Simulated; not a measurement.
# ZnAs2K4, PBEsol with spin-orbit coupling: a self-consistent calculation at fixed positions

Program: an electronic-structure code (development build), plane waves with its own PAW datasets. The cell is a known structure type with other elements put in, then strained and with its atoms displaced. It was generated, and needn't be a real material.

## Input

Lengths are in Å, energies in eV and positions fractional. Keys for the starting density, mixing and convergence are left out.

```yaml
crystal:
  lattice:
    - [2.947289, 4.949302, -0.026432]
    - [-2.623609, 4.762425, -0.102692]
    - [-2.609337, 1.405755, 8.602689]
  atoms:
    - { symbol: Zn, position: [0.008523, 0.988529, 0.000778] }
    - { symbol: As, position: [0.108255, 0.8177, 0.275705] }
    - { symbol: As, position: [0.934923, 0.179034, 0.719633] }
    - { symbol: K, position: [0.387136, 0.220393, 0.155372] }
    - { symbol: K, position: [0.597768, 0.78211, 0.848843] }
    - { symbol: K, position: [0.207445, 0.581055, 0.628964] }
    - { symbol: K, position: [0.789888, 0.43498, 0.360636] }
kpoints:
  mp_grid: { grid: [4, 4, 2], shift: [0.0, 0.0, 0.5] }
magnetization:
  noncollinear: true
  spin_orbit: true
scf:
  occupations: { method: fermi_dirac }
hamiltonian:
  pseudopotentials: { kind: paw_fr }
  xc: pbesol
basis:
  ecutwfc: 420
```

## Result

- Free energy: -18974.0495 eV per cell, -2710.5785 eV per atom (its zero depends on the PAW datasets)
- Energy extrapolated to zero smearing: -18974.0490 eV per cell
- Valence electrons: 78
- k-points at the start of the run: 16
- Spin: spinor wavefunctions, with every site's spin moment under 0.01 μB

Electrons near each atom are the smooth valence density's integral over a sphere (radii in Å: Zn 1.40, As 1.40, K 1.40). The spheres may overlap, only waves up to 11 Å⁻¹ are summed, and the values aren't ionic charges.

| Atom | Electrons |
|---|---|
| Zn 1 | 11.25 |
| As 2 | 14.03 |
| As 3 | 14.00 |
| K 4 | 7.84 |
| K 5 | 7.84 |
| K 6 | 7.88 |
| K 7 | 7.87 |

Long-wave Fourier components of the smooth valence density, as its integral over the cell times exp(-iG·r), in electrons:

| h k l | d, Å | Re | Im |
|---|---|---|---|
| 0 0 1 | 8.657 | 4.78 | -0.59 |
| 1 0 0 | 4.891 | 24.9 | -4.04 |
| 1 1 0 | 4.789 | 23.8 | -2.99 |
| 1 0 -1 | 4.623 | 7.91 | -1.53 |
| 0 1 1 | 4.583 | 25.0 | 1.33 |
| 1 1 1 | 4.499 | 10.0 | -0.86 |
| 0 1 0 | 4.465 | 11.2 | 1.41 |
| 0 0 2 | 4.329 | -19.6 | -0.76 |
| 1 0 1 | 3.968 | -11.0 | 1.20 |
| 1 1 -1 | 3.938 | -11.3 | 1.33 |
| 0 1 2 | 3.734 | -12.2 | 0.42 |
| 1 0 -2 | 3.570 | 7.99 | 3.31 |
| 0 1 -1 | 3.549 | 8.71 | -0.03 |
| 1 1 2 | 3.494 | 8.50 | 2.51 |

This state isn't known to be the ground state.
